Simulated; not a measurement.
# TaAg2Sc2O4, a composed functional: a self-consistent calculation at fixed positions

Program: an electronic-structure code (development build), plane waves with its own PAW datasets. The cell is a stack of two films. It was generated, and needn't be a real material.

## Input

Lengths are in Å, energies in eV and positions fractional. Keys for the starting density, mixing and convergence are left out.

```yaml
crystal:
  lattice:
    - [3.140653, 0.077342, 0.018108]
    - [1.503346, -2.693686, -0.048983]
    - [0.095777, 0.354453, 16.663023]
  atoms:
    - { symbol: Ta, position: [0.988074, 0.14006, 0.067588] }
    - { symbol: Ag, position: [0.192106, 0.912614, 0.501563] }
    - { symbol: Ag, position: [0.554094, 0.290478, 0.910153] }
    - { symbol: Sc, position: [0.849637, 0.583344, 0.296222] }
    - { symbol: Sc, position: [0.89765, 0.515842, 0.713665] }
    - { symbol: O, position: [0.209928, 0.939224, 0.363186] }
    - { symbol: O, position: [0.529995, 0.270689, 0.775266] }
    - { symbol: O, position: [0.191587, 0.892807, 0.626682] }
    - { symbol: O, position: [0.572122, 0.263965, 0.213013] }
kpoints:
  mp_grid: { grid: [6, 7, 1], shift: [0.5, 0.5, 0.5] }
magnetization:
  spin_polarized: false
scf:
  occupations: { method: fermi_dirac }
  lower_state_search: "off"
hamiltonian:
  pseudopotentials: { kind: paw }
  xc: { exchange: { rpbe: 0.25, slater: 0.75 }, correlation: pbe }
basis:
  ecutwfc: 420
```

## Result

- Free energy: -30976.6767 eV per cell, -3441.8530 eV per atom (its zero depends on the PAW datasets)
- Energy extrapolated to zero smearing: -30976.6453 eV per cell
- Valence electrons: 97
- k-points at the start of the run: 21
- Spin: not polarised

Electrons near each atom are the smooth valence density's integral over a sphere (radii in Å: Ta 1.40, Ag 1.40, Sc 1.40, O 0.95). The spheres may overlap, only waves up to 11 Å⁻¹ are summed, and the values aren't ionic charges.

| Atom | Electrons |
|---|---|
| Ta 1 | 10.73 |
| Ag 2 | 17.92 |
| Ag 3 | 17.92 |
| Sc 4 | 9.88 |
| Sc 5 | 10.00 |
| O 6 | 5.61 |
| O 7 | 5.67 |
| O 8 | 5.54 |
| O 9 | 5.51 |

Long-wave Fourier components of the smooth valence density, as its integral over the cell times exp(-iG·r), in electrons:

| h k l | d, Å | Re | Im |
|---|---|---|---|
| 0 0 1 | 16.651 | -2.63 | 4.99 |
| 0 0 2 | 8.325 | 4.26 | 7.21 |
| 0 0 3 | 5.550 | -0.33 | 6.22 |
| 0 0 4 | 4.163 | 9.53 | 1.20 |
| 0 0 5 | 3.330 | -30.1 | 2.91 |
| 1 0 0 | 2.779 | 1.43 | -3.74 |
| 0 0 6 | 2.775 | -5.91 | -7.21 |
| 1 0 1 | 2.755 | -13.7 | 11.4 |
| 0 1 0 | 2.728 | 5.97 | -10.2 |
| 1 0 -1 | 2.728 | -13.6 | 25.4 |
| 0 1 -1 | 2.710 | -17.2 | -20.2 |
| 0 1 1 | 2.674 | -5.49 | -28.9 |
| 1 1 0 | 2.664 | 18.5 | -4.54 |
| 1 0 2 | 2.660 | -0.56 | -31.3 |

This state isn't known to be the ground state.
